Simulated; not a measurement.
# Au6S5Cs4, PBE: a self-consistent calculation at fixed positions

Program: an electronic-structure code (development build), plane waves with its own PAW datasets. The cell is a slab in vacuum. It was generated, and needn't be a real material.

## Input

Lengths are in Å, energies in eV and positions fractional. Keys for the starting density, mixing and convergence are left out.

```yaml
crystal:
  lattice:
    - [10.397699, 0.0, 0.0]
    - [-5.409021, 9.09618, 0.0]
    - [0.0, 0.0, 21.51296577]
  atoms:
    - { symbol: Au, position: [0.729483, 0.565031, 0.54782409] }
    - { symbol: Au, position: [0.458227, 0.193181, 0.53543696] }
    - { symbol: Au, position: [0.857731, 0.301739, 0.54525841] }
    - { symbol: Au, position: [0.550856, 0.725725, 0.55407215] }
    - { symbol: Au, position: [0.191675, 0.45641, 0.54061803] }
    - { symbol: Au, position: [0.262576, 0.798977, 0.5515388] }
    - { symbol: S, position: [0.785942, 0.777053, 0.59895454] }
    - { symbol: S, position: [0.257127, 0.003913, 0.59260829] }
    - { symbol: S, position: [0.988813, 0.24875, 0.60488944] }
    - { symbol: Cs, position: [0.992312, 0.006935, 0.48279406] }
    - { symbol: Cs, position: [0.967063, 0.583823, 0.41494207] }
    - { symbol: Cs, position: [0.391303, 0.405471, 0.40107361] }
    - { symbol: Cs, position: [0.58444, 0.98778, 0.39511056] }
    - { symbol: S, position: [0.323431, 0.63676, 0.48902774] }
    - { symbol: S, position: [0.666355, 0.338482, 0.48333174] }
kpoints:
  mp_grid: { grid: [2, 2, 1], shift: [0.0, 0.0, 0.0] }
magnetization:
  spin_polarized: false
scf:
  occupations: { method: fermi_dirac }
  lower_state_search: "off"
hamiltonian:
  pseudopotentials: { kind: paw }
  xc: pbe
efield:
  axis: 3
  dipole_correction: true
basis:
  ecutwfc: 420
```

## Result

- Free energy: -106092.2228 eV per cell, -7072.8149 eV per atom (its zero depends on the PAW datasets)
- Energy extrapolated to zero smearing: -106092.0846 eV per cell
- Valence electrons: 180
- k-points at the start of the run: 4
- Spin: not polarised

Electrons near each atom are the smooth valence density's integral over a sphere (radii in Å: Au 1.40, S 1.32, Cs 1.40). The spheres may overlap, only waves up to 11 Å⁻¹ are summed, and the values aren't ionic charges.

| Atom | Electrons |
|---|---|
| Au 1 | 17.81 |
| Au 2 | 17.94 |
| Au 3 | 17.94 |
| Au 4 | 17.75 |
| Au 5 | 18.11 |
| Au 6 | 17.76 |
| S 7 | 5.28 |
| S 8 | 5.25 |
| S 9 | 5.39 |
| Cs 10 | 6.67 |
| Cs 11 | 6.68 |
| Cs 12 | 6.67 |
| Cs 13 | 6.66 |
| S 14 | 5.84 |
| S 15 | 5.47 |

Long-wave Fourier components of the smooth valence density, as the integral over the cell of the density times exp(-iG·r), in electrons:

| h k l | d, Å | Re | Im |
|---|---|---|---|
| 0 0 1 | 21.513 | -165 | 26.0 |
| 0 0 2 | 10.757 | 125 | -49.8 |
| 1 -1 0 | 9.117 | -16.7 | 3.14 |
| 0 1 0 | 9.096 | -28.2 | 2.39 |
| 1 0 0 | 8.937 | -16.5 | -0.77 |
| 1 -1 1 | 8.394 | 14.5 | -3.00 |
| 1 -1 -1 | 8.394 | 17.6 | -1.42 |
| 0 1 1 | 8.378 | 23.5 | -4.53 |
| 0 1 -1 | 8.378 | 31.2 | 1.08 |
| 1 0 1 | 8.253 | 15.5 | 2.57 |
| 1 0 -1 | 8.253 | 15.3 | -0.17 |
| 0 0 3 | 7.171 | -74.9 | 68.0 |
| 1 -1 2 | 6.955 | -11.3 | 3.02 |
| 1 -1 -2 | 6.955 | -17.2 | -2.96 |

This state isn't known to be the ground state.
